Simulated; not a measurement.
# Ce4Mn2N6, a composed functional: a self-consistent calculation at fixed positions

Program: an electronic-structure code (development build), plane waves with its own PAW datasets. The cell is strained, with displaced atoms. It was generated, and needn't be a real material.

## Input

Lengths are in Å, energies in eV and positions fractional. Keys for the starting density, mixing and convergence are left out.

```yaml
crystal:
  lattice:
    - [0.005772, 6.913312, -0.098112]
    - [3.759921, 0.003142, -0.007766]
    - [1.894306, 1.818627, -6.160107]
  atoms:
    - { symbol: Ce, position: [0.177003, 0.36133, 0.284893] }
    - { symbol: Ce, position: [0.682284, 0.356318, 0.294461] }
    - { symbol: Ce, position: [0.314536, 0.644614, 0.705227] }
    - { symbol: Ce, position: [0.829321, 0.651446, 0.692423] }
    - { symbol: Mn, position: [0.015356, 0.004695, 0.996013] }
    - { symbol: Mn, position: [0.503994, 0.001374, 0.002378] }
    - { symbol: "N", position: [0.998889, 0.490154, 0.010995] }
    - { symbol: "N", position: [0.503442, 0.501626, 0.000877] }
    - { symbol: "N", position: [0.073817, 0.174813, 0.676552] }
    - { symbol: "N", position: [0.580633, 0.174089, 0.673958] }
    - { symbol: "N", position: [0.420179, 0.835714, 0.33032] }
    - { symbol: "N", position: [0.928373, 0.821015, 0.325289] }
kpoints:
  mp_grid: { grid: [3, 5, 3], shift: [0.0, 0.0, 0.5] }
magnetization:
  spin_polarized: false
scf:
  occupations: { method: fermi_dirac }
  lower_state_search: standard
hamiltonian:
  pseudopotentials: { kind: paw }
  xc: { exchange: r2scan, correlation: pbe }
basis:
  ecutwfc: 500
```

## Result

- Free energy: -36488.1684 eV per cell, -3040.6807 eV per atom (its zero depends on the PAW datasets)
- Energy extrapolated to zero smearing: -36488.0242 eV per cell
- Valence electrons: 108
- k-points at the start of the run: 23
- Spin: not polarised

Electrons near each atom are the smooth valence density's integral over a sphere (radii in Å: Ce 1.40, Mn 1.40, N 1.02). The spheres may overlap, only waves up to 11 Å⁻¹ are summed, and the values aren't ionic charges.

| Atom | Electrons |
|---|---|
| Ce 1 | 9.46 |
| Ce 2 | 9.43 |
| Ce 3 | 9.44 |
| Ce 4 | 9.45 |
| Mn 5 | 15.54 |
| Mn 6 | 15.46 |
| N 7 | 5.07 |
| N 8 | 5.03 |
| N 9 | 4.93 |
| N 10 | 4.89 |
| N 11 | 4.90 |
| N 12 | 4.95 |

Long-wave Fourier components of the smooth valence density, as its integral over the cell times exp(-iG·r), in electrons:

| h k l | d, Å | Re | Im |
|---|---|---|---|
| 1 0 0 | 6.603 | 1.23 | -1.15 |
| 0 0 1 | 6.130 | 17.4 | -0.51 |
| 1 0 1 | 5.354 | -0.07 | -1.26 |
| 1 0 -1 | 3.946 | -0.43 | -1.85 |
| 0 1 1 | 3.599 | 10.3 | -0.59 |
| 0 1 0 | 3.591 | 7.91 | -0.40 |
| 2 0 1 | 3.351 | 23.8 | -3.44 |
| 2 0 0 | 3.301 | 24.2 | -2.75 |
| 1 1 1 | 3.283 | -0.49 | -0.39 |
| 1 -1 0 | 3.275 | -0.97 | -0.67 |
| 1 0 2 | 3.161 | -0.45 | -0.23 |
| 0 0 2 | 3.065 | 4.35 | -1.29 |
| 1 -1 -1 | 3.050 | 0.71 | -0.48 |
| 1 1 0 | 3.046 | -0.20 | -0.72 |

This state isn't known to be the ground state.
